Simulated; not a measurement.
# Zr3In, r2SCAN: a self-consistent calculation at fixed positions

Program: an electronic-structure code (development build), plane waves with its own PAW datasets. The cell is strained, with displaced atoms. It was generated, and needn't be a real material.

## Input

Lengths are in Å, energies in eV and positions fractional. Keys for the starting density, mixing and convergence are left out.

```yaml
crystal:
  lattice:
    - [4.459396, 0.000518, -0.022787]
    - [0.000518, 4.435152, -0.01035]
    - [-0.022787, -0.01035, 4.418959]
  atoms:
    - { symbol: Zr, position: [0.996012, 0.492296, 0.49704] }
    - { symbol: Zr, position: [0.49607, 0.008715, 0.491189] }
    - { symbol: Zr, position: [0.516196, 0.479141, 0.994076] }
    - { symbol: In, position: [0.009396, 0.001688, 0.014696] }
kpoints:
  mp_grid: { grid: [4, 4, 4], shift: [0.0, 0.0, 0.5] }
magnetization:
  spin_polarized: false
scf:
  occupations: { method: fermi_dirac }
  lower_state_search: "off"
hamiltonian:
  pseudopotentials: { kind: paw }
  xc: r2scan
basis:
  ecutwfc: 500
```

## Result

- Free energy: -18198.0208 eV per cell, -4549.5052 eV per atom (its zero depends on the PAW datasets)
- Energy extrapolated to zero smearing: -18197.9672 eV per cell
- Valence electrons: 49
- k-points at the start of the run: 32
- Spin: not polarised

Electrons near each atom are the smooth valence density's integral over a sphere (radii in Å: Zr 1.40, In 1.40). The spheres may overlap, only waves up to 11 Å⁻¹ are summed, and the values aren't ionic charges.

| Atom | Electrons |
|---|---|
| Zr 1 | 10.08 |
| Zr 2 | 10.09 |
| Zr 3 | 10.08 |
| In 4 | 11.71 |

Long-wave Fourier components of the smooth valence density, as its integral over the cell times exp(-iG·r), in electrons:

| h k l | d, Å | Re | Im |
|---|---|---|---|
| 1 0 0 | 4.459 | 1.48 | 0.29 |
| 0 1 0 | 4.435 | 1.52 | -2.12 |
| 0 0 1 | 4.419 | 1.40 | -1.24 |
| 1 0 -1 | 3.155 | 1.82 | 0.89 |
| 1 1 0 | 3.145 | 1.76 | -0.63 |
| 1 -1 0 | 3.144 | 1.60 | -2.19 |
| 0 1 -1 | 3.138 | 1.80 | 0.94 |
| 0 1 1 | 3.123 | 1.79 | -1.41 |
| 1 0 1 | 3.123 | 1.67 | -0.56 |
| 1 1 -1 | 2.575 | 20.9 | -0.04 |
| 1 -1 -1 | 2.567 | 20.6 | -1.07 |
| 1 -1 1 | 2.557 | 20.5 | -1.21 |
| 1 1 1 | 2.550 | 20.5 | -0.17 |
| 2 0 0 | 2.230 | 16.9 | -1.07 |

This state isn't known to be the ground state.
